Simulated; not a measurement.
# Ca2Cr2O8, r2SCAN: a self-consistent calculation at fixed positions

Program: an electronic-structure code (development build), plane waves with its own PAW datasets. The cell matches entry 1010939 of the Crystallography Open Database, at 0.962 times its volume per atom.

## Input

Lengths are in Å, energies in eV and positions fractional. Keys for the starting density, mixing and convergence are left out.

```yaml
crystal:
  lattice:
    - [-3.57875195, 3.57875195, 3.12955688]
    - [3.57875195, -3.57875195, 3.12955688]
    - [3.57875195, 3.57875195, -3.12955688]
  atoms:
    - { symbol: Ca, position: [0.0, 0.0, 0.0] }
    - { symbol: Ca, position: [0.75, 0.25, 0.5] }
    - { symbol: Cr, position: [0.5, 0.5, 0.0] }
    - { symbol: Cr, position: [0.25, 0.75, 0.5] }
    - { symbol: O, position: [0.51, 0.34, 0.17] }
    - { symbol: O, position: [0.09, 0.42, 0.33] }
    - { symbol: O, position: [0.17, 0.34, 0.83] }
    - { symbol: O, position: [0.09, 0.76, 0.67] }
    - { symbol: O, position: [0.24, 0.91, 0.33] }
    - { symbol: O, position: [0.66, 0.49, 0.83] }
    - { symbol: O, position: [0.58, 0.91, 0.67] }
    - { symbol: O, position: [0.66, 0.83, 0.17] }
kpoints:
  mp_grid: { grid: [4, 4, 4], shift: [0.5, 0.5, 0.5] }
magnetization:
  spin_polarized: false
scf:
  occupations: { method: fermi_dirac, width: 0.0151 }
  lower_state_search: "off"
hamiltonian:
  pseudopotentials: { kind: paw }
  xc: r2scan
basis:
  ecutwfc: 500
```

## Result

- Free energy: -14965.9563 eV per cell, -1247.1630 eV per atom (its zero depends on the PAW datasets)
- Energy extrapolated to zero smearing: -14965.9563 eV per cell
- Valence electrons: 96
- k-points at the start of the run: 11
- Spin: not polarised

Electrons near each atom are the smooth valence density's integral over a sphere (radii in Å: Ca 1.40, Cr 1.40, O 0.95). The spheres may overlap, only waves up to 11 Å⁻¹ are summed, and the values aren't ionic charges.

| Atom | Electrons |
|---|---|
| Ca 1 | 8.46 |
| Ca 2 | 8.46 |
| Cr 3 | 18.13 |
| Cr 4 | 18.13 |
| O 5 | 5.84 |
| O 6 | 5.84 |
| O 7 | 5.84 |
| O 8 | 5.84 |
| O 9 | 5.84 |
| O 10 | 5.84 |
| O 11 | 5.84 |
| O 12 | 5.84 |

Long-wave Fourier components of the smooth valence density, as its integral over the cell times exp(-iG·r), in electrons:

| h k l | d, Å | Re | Im |
|---|---|---|---|
| 0 1 0 | 4.712 | -7.77 | 7.77 |
| 0 1 -1 | 4.712 | -7.77 | -7.77 |
| 1 0 0 | 4.712 | -7.77 | -7.77 |
| 1 0 -1 | 4.712 | -7.77 | 7.77 |
| 1 -1 1 | 3.579 | 42.1 | 0.00 |
| 1 -1 -1 | 3.579 | 42.1 | 0.00 |
| 0 1 1 | 2.850 | -10.7 | -10.7 |
| 0 1 -2 | 2.850 | -10.7 | 10.7 |
| 1 0 1 | 2.850 | -10.7 | 10.7 |
| 1 0 -2 | 2.850 | -10.7 | -10.7 |
| 1 -2 0 | 2.850 | -10.7 | 10.7 |
| 1 -2 1 | 2.850 | -10.7 | -10.7 |
| 2 -1 0 | 2.850 | -10.7 | 10.7 |
| 2 -1 -1 | 2.850 | -10.7 | -10.7 |

This state isn't known to be the ground state.
